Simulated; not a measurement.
# Ca14N4Tl6, PBE: a self-consistent calculation at fixed positions

Program: an electronic-structure code (development build), plane waves with its own PAW datasets. The cell is disordered. It was generated, and needn't be a real material.

## Input

Lengths are in Å, energies in eV and positions fractional. Keys for the starting density, mixing and convergence are left out.

```yaml
crystal:
  lattice:
    - [8.4809, 1.150554, 2.312477]
    - [-1.044646, 8.151016, 0.880251]
    - [0.704875, -2.144384, 8.818939]
  atoms:
    - { symbol: Ca, position: [0.550918, 0.934884, 0.487696] }
    - { symbol: Ca, position: [0.322223, 0.306838, 0.000374] }
    - { symbol: "N", position: [0.052849, 0.999117, 0.973974] }
    - { symbol: "N", position: [0.563948, 0.7826, 0.761871] }
    - { symbol: "N", position: [0.47307, 0.078653, 0.774121] }
    - { symbol: "N", position: [0.316884, 0.212836, 0.67782] }
    - { symbol: Ca, position: [0.903093, 0.984923, 0.265365] }
    - { symbol: Ca, position: [0.613973, 0.522264, 0.01738] }
    - { symbol: Ca, position: [0.462393, 0.561661, 0.416691] }
    - { symbol: Ca, position: [0.069971, 0.314566, 0.341744] }
    - { symbol: Ca, position: [0.975639, 0.517073, 0.692246] }
    - { symbol: Ca, position: [0.168254, 0.757427, 0.366335] }
    - { symbol: Ca, position: [0.849038, 0.873208, 0.646544] }
    - { symbol: Ca, position: [0.645626, 0.236435, 0.215859] }
    - { symbol: Tl, position: [0.345003, 0.05526, 0.275336] }
    - { symbol: Tl, position: [0.319827, 0.933358, 0.973675] }
    - { symbol: Tl, position: [0.502181, 0.460486, 0.7146] }
    - { symbol: Tl, position: [0.70779, 0.219383, 0.773135] }
    - { symbol: Tl, position: [0.075092, 0.147405, 0.619715] }
    - { symbol: Tl, position: [0.25128, 0.768624, 0.7069] }
    - { symbol: Ca, position: [0.085777, 0.666689, 0.01925] }
    - { symbol: Ca, position: [0.970426, 0.301136, 0.963763] }
    - { symbol: Ca, position: [0.832665, 0.62143, 0.348027] }
    - { symbol: Ca, position: [0.651088, 0.898773, 0.006365] }
kpoints:
  mp_grid: { grid: [2, 3, 2], shift: [0.5, 0.5, 0.0] }
magnetization:
  spin_polarized: false
scf:
  occupations: { method: fermi_dirac }
  lower_state_search: "off"
hamiltonian:
  pseudopotentials: { kind: paw }
  xc: pbe
basis:
  ecutwfc: 420
```

## Result

- Free energy: -95624.0928 eV per cell, -3984.3372 eV per atom (its zero depends on the PAW datasets)
- Energy extrapolated to zero smearing: -95623.7735 eV per cell
- Valence electrons: 238
- k-points at the start of the run: 6
- Spin: not polarised

Electrons near each atom are the smooth valence density's integral over a sphere (radii in Å: Ca 1.40, N 1.02, Tl 1.40). The spheres may overlap, only waves up to 11 Å⁻¹ are summed, and the values aren't ionic charges.

| Atom | Electrons |
|---|---|
| Ca 1 | 8.45 |
| Ca 2 | 8.50 |
| N 3 | 4.45 |
| N 4 | 4.41 |
| N 5 | 4.45 |
| N 6 | 4.34 |
| Ca 7 | 8.54 |
| Ca 8 | 8.51 |
| Ca 9 | 8.53 |
| Ca 10 | 8.51 |
| Ca 11 | 8.48 |
| Ca 12 | 8.52 |
| Ca 13 | 8.56 |
| Ca 14 | 8.54 |
| Tl 15 | 11.44 |
| Tl 16 | 11.42 |
| Tl 17 | 11.31 |
| Tl 18 | 11.42 |
| Tl 19 | 11.38 |
| Tl 20 | 11.35 |
| Ca 21 | 8.51 |
| Ca 22 | 8.52 |
| Ca 23 | 8.55 |
| Ca 24 | 8.48 |

Long-wave Fourier components of the smooth valence density, as its integral over the cell times exp(-iG·r), in electrons:

| h k l | d, Å | Re | Im |
|---|---|---|---|
| 0 0 1 | 8.588 | 5.00 | 18.2 |
| 1 0 0 | 8.440 | -6.30 | -11.0 |
| 0 1 0 | 8.158 | 17.5 | -2.99 |
| 1 0 1 | 7.216 | -6.17 | -7.90 |
| 0 1 -1 | 6.439 | -0.32 | -4.11 |
| 1 1 0 | 6.117 | 3.63 | -10.0 |
| 1 -1 0 | 5.644 | -6.44 | -9.22 |
| 1 -1 1 | 5.582 | -18.1 | -13.1 |
| 0 1 1 | 5.501 | 4.64 | -13.8 |
| 1 0 -1 | 5.271 | -6.10 | 7.97 |
| 1 1 1 | 5.244 | 2.34 | 9.27 |
| 1 1 -1 | 4.756 | -0.03 | -11.0 |
| 1 0 2 | 4.407 | 5.79 | -14.4 |
| 2 0 1 | 4.347 | -7.34 | -0.95 |

This state isn't known to be the ground state.
